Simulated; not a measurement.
# Ni2S2Hf2, a composed functional: a self-consistent calculation at fixed positions

Program: an electronic-structure code (development build), plane waves with its own PAW datasets. The cell is a known structure type with other elements put in, then strained and with its atoms displaced. It was generated, and needn't be a real material.

## Input

Lengths are in Å, energies in eV and positions fractional. Keys for the starting density, mixing and convergence are left out.

```yaml
crystal:
  lattice:
    - [3.458559, 0.004195, 0.007419]
    - [0.004195, 3.436522, 0.021894]
    - [0.016862, 0.049758, 7.802702]
  atoms:
    - { symbol: Ni, position: [0.015453, 0.973275, 0.995961], spin: 2.0 }
    - { symbol: Ni, position: [0.497721, 0.507553, 0.012329], spin: -2.0 }
    - { symbol: S, position: [0.012906, 0.526398, 0.628699] }
    - { symbol: S, position: [0.526603, 0.985105, 0.384814] }
    - { symbol: Hf, position: [0.935014, 0.514344, 0.260384] }
    - { symbol: Hf, position: [0.555817, 0.983566, 0.781252] }
kpoints:
  mp_grid: { grid: [3, 3, 1], shift: [0, 0, 0] }
magnetization:
  spin_polarized: true
scf:
  occupations: { method: fermi_dirac }
hamiltonian:
  pseudopotentials: { kind: paw }
  xc: { preset: r2scan0, exx: 0.115 }
total_charge: 1
basis:
  ecutwfc: 500
```

## Result

The hybrid ran on the mesh above. Its free energy and density were then corrected to a 5×5×3 mesh, by adding the change that an r2SCAN run showed between the two meshes.

- Free energy: -44982.8133 eV per cell, -7497.1355 eV per atom (its zero depends on the PAW datasets)
- Valence electrons: 99
- k-points at the start of the run: 5
- Spin: collinear
- Total spin moment of the cell: about -0.1 μB

Electrons near each atom are the smooth valence density's integral over a sphere (radii in Å: Ni 1.38, S 1.32, Hf 1.40). The spheres may overlap, only waves up to 11 Å⁻¹ are summed, and the values aren't ionic charges. The spin moments are the program's own, from other spheres that don't overlap.

| Atom | Electrons | Spin moment, μB |
|---|---|---|
| Ni 1 | 18.08 | -0.09 |
| Ni 2 | 18.04 | -0.10 |
| S 3 | 5.37 | 0.00 |
| S 4 | 5.48 | 0.00 |
| Hf 5 | 23.98 | 0.01 |
| Hf 6 | 24.04 | 0.01 |

Long-wave Fourier components of the smooth valence density, as its integral over the cell times exp(-iG·r), in electrons:

| h k l | d, Å | Re | Im |
|---|---|---|---|
| 0 0 1 | 7.802 | 29.8 | -0.96 |
| 0 0 2 | 3.901 | -7.82 | 8.66 |
| 1 0 0 | 3.458 | -0.44 | 12.8 |
| 0 1 0 | 3.436 | -0.17 | 7.63 |
| 1 0 1 | 3.167 | -2.64 | -28.4 |
| 0 1 1 | 3.160 | 3.95 | 35.5 |
| 1 0 -1 | 3.157 | -5.85 | 26.4 |
| 0 1 -1 | 3.130 | 4.68 | -29.8 |
| 0 0 3 | 2.601 | 22.0 | 0.08 |
| 0 1 2 | 2.595 | 0.68 | 10.3 |
| 1 0 2 | 2.594 | -4.27 | -17.6 |
| 1 0 -2 | 2.582 | 2.43 | -7.40 |
| 0 1 -2 | 2.562 | 2.02 | -10.5 |
| 1 1 0 | 2.441 | -7.62 | -0.02 |

This state isn't known to be the ground state.
